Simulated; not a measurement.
# Ho2Tl4, r2SCAN: a self-consistent calculation at fixed positions

Program: an electronic-structure code (development build), plane waves with its own PAW datasets. The cell is a known structure type with other elements put in, at an estimated volume. It was generated, and needn't be a real material.

## Input

Lengths are in Å, energies in eV and positions fractional. Keys for the starting density, mixing and convergence are left out.

```yaml
crystal:
  lattice:
    - [0.0, 4.392229, 4.392229]
    - [4.392229, 0.0, 4.392229]
    - [4.392229, 4.392229, 0.0]
  atoms:
    - { symbol: Ho, position: [0.0, 0.0, 0.0] }
    - { symbol: Ho, position: [0.25, 0.25, 0.25] }
    - { symbol: Tl, position: [0.625, 0.625, 0.625] }
    - { symbol: Tl, position: [0.125, 0.625, 0.625] }
    - { symbol: Tl, position: [0.625, 0.625, 0.125] }
    - { symbol: Tl, position: [0.625, 0.125, 0.625] }
kpoints:
  mp_grid: { grid: [4, 4, 4], shift: [0.0, 0.0, 0.0] }
magnetization:
  spin_polarized: false
scf:
  occupations: { method: fermi_dirac, width: 0.0134 }
  lower_state_search: "off"
hamiltonian:
  pseudopotentials: { kind: paw }
  xc: r2scan
basis:
  ecutwfc: 500
```

## Result

- Free energy: -68490.8647 eV per cell, -11415.1441 eV per atom (its zero depends on the PAW datasets)
- Energy extrapolated to zero smearing: -68490.8443 eV per cell
- Valence electrons: 94
- k-points at the start of the run: 8
- Spin: not polarised

Electrons near each atom are the smooth valence density's integral over a sphere (radii in Å: Ho 1.40, Tl 1.40). The spheres may overlap, only waves up to 11 Å⁻¹ are summed, and the values aren't ionic charges.

| Atom | Electrons |
|---|---|
| Ho 1 | 18.80 |
| Ho 2 | 18.80 |
| Tl 3 | 11.39 |
| Tl 4 | 11.39 |
| Tl 5 | 11.39 |
| Tl 6 | 11.39 |

Long-wave Fourier components of the smooth valence density, as its integral over the cell times exp(-iG·r), in electrons:

| h k l | d, Å | Re | Im |
|---|---|---|---|
| 0 1 0 | 5.072 | 2.95 | -2.95 |
| 1 0 0 | 5.072 | 2.95 | -2.95 |
| 1 1 1 | 5.072 | 2.95 | 2.95 |
| 0 0 1 | 5.072 | 2.95 | -2.95 |
| 0 1 -1 | 3.106 | 27.6 | 0.00 |
| 1 0 -1 | 3.106 | 27.6 | 0.00 |
| 1 1 2 | 3.106 | 27.6 | 0.00 |
| 1 -1 0 | 3.106 | 27.6 | 0.00 |
| 1 2 1 | 3.106 | 27.6 | 0.00 |
| 2 1 1 | 3.106 | 27.6 | 0.00 |
| 0 1 2 | 2.649 | 20.9 | 20.9 |
| 0 2 1 | 2.649 | 20.9 | 20.9 |
| 1 0 2 | 2.649 | 20.9 | 20.9 |
| 1 2 2 | 2.649 | 20.9 | -20.9 |

A later search on this cell and these settings reached a state 45 meV per atom lower, so the state above isn't the ground state.
